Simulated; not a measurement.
# Rh2Pb2Te2SeS2, PBEsol: a self-consistent calculation at fixed positions

Program: an electronic-structure code (development build), plane waves with its own PAW datasets. The cell is a crystal's, with a point defect. It was generated, and needn't be a real material.

## Input

Lengths are in Å, energies in eV and positions fractional. Keys for the starting density, mixing and convergence are left out.

```yaml
crystal:
  lattice:
    - [1.994204, 3.361386, -0.02846]
    - [-2.131537, 3.440676, -0.026564]
    - [-0.007545, -0.126413, 15.628315]
  atoms:
    - { symbol: Rh, position: [0.995822, 0.0222, 0.182076] }
    - { symbol: Rh, position: [0.994624, 0.050922, 0.784319] }
    - { symbol: Pb, position: [0.342629, 0.365814, 0.605049] }
    - { symbol: Pb, position: [0.612089, 0.739894, 0.398379] }
    - { symbol: Te, position: [0.404226, 0.387644, 0.922232] }
    - { symbol: Te, position: [0.707211, 0.671281, 0.05709] }
    - { symbol: Se, position: [0.384241, 0.261652, 0.284506] }
    - { symbol: S, position: [0.73406, 0.677334, 0.704025] }
    - { symbol: S, position: [0.948756, 0.997676, 0.502168] }
kpoints:
  mp_grid: { grid: [5, 5, 2], shift: [0.5, 0.5, 0.5] }
magnetization:
  spin_polarized: false
scf:
  occupations: { method: gaussian, width: 0.0266 }
  lower_state_search: "off"
hamiltonian:
  pseudopotentials: { kind: paw }
  xc: pbesol
total_charge: 1
basis:
  ecutwfc: 420
```

## Result

- Free energy: -57193.6710 eV per cell, -6354.8523 eV per atom (its zero depends on the PAW datasets)
- Energy extrapolated to zero smearing: -57193.6693 eV per cell
- Valence electrons: 121
- k-points at the start of the run: 25
- Spin: not polarised

Electrons near each atom are the smooth valence density's integral over a sphere (radii in Å: Rh 1.40, Pb 1.40, Te 1.40, Se 1.40, S 1.32). The spheres may overlap, only waves up to 11 Å⁻¹ are summed, and the values aren't ionic charges.

| Atom | Electrons |
|---|---|
| Rh 1 | 15.79 |
| Rh 2 | 15.79 |
| Pb 3 | 11.94 |
| Pb 4 | 12.00 |
| Te 5 | 13.85 |
| Te 6 | 13.86 |
| Se 7 | 14.91 |
| S 8 | 5.22 |
| S 9 | 5.30 |

Long-wave Fourier components of the smooth valence density, as its integral over the cell times exp(-iG·r), in electrons:

| h k l | d, Å | Re | Im |
|---|---|---|---|
| 0 0 1 | 15.627 | 6.38 | -6.52 |
| 0 0 2 | 7.813 | -11.6 | 0.31 |
| 0 0 3 | 5.209 | 0.37 | 2.14 |
| 0 0 4 | 3.907 | 1.13 | -3.45 |
| 0 1 0 | 3.589 | 4.96 | -9.79 |
| 0 1 -1 | 3.503 | -5.41 | 6.28 |
| 0 1 1 | 3.492 | 1.16 | -4.30 |
| 1 0 0 | 3.465 | -4.85 | -0.29 |
| 1 1 0 | 3.399 | 4.24 | 8.23 |
| 1 0 -1 | 3.390 | 1.96 | -1.71 |
| 1 0 1 | 3.376 | 8.06 | 12.2 |
| 1 1 -1 | 3.332 | 11.0 | -12.9 |
| 1 1 1 | 3.310 | 4.09 | 7.57 |
| 0 1 -2 | 3.270 | -25.7 | 18.5 |

This state isn't known to be the ground state.
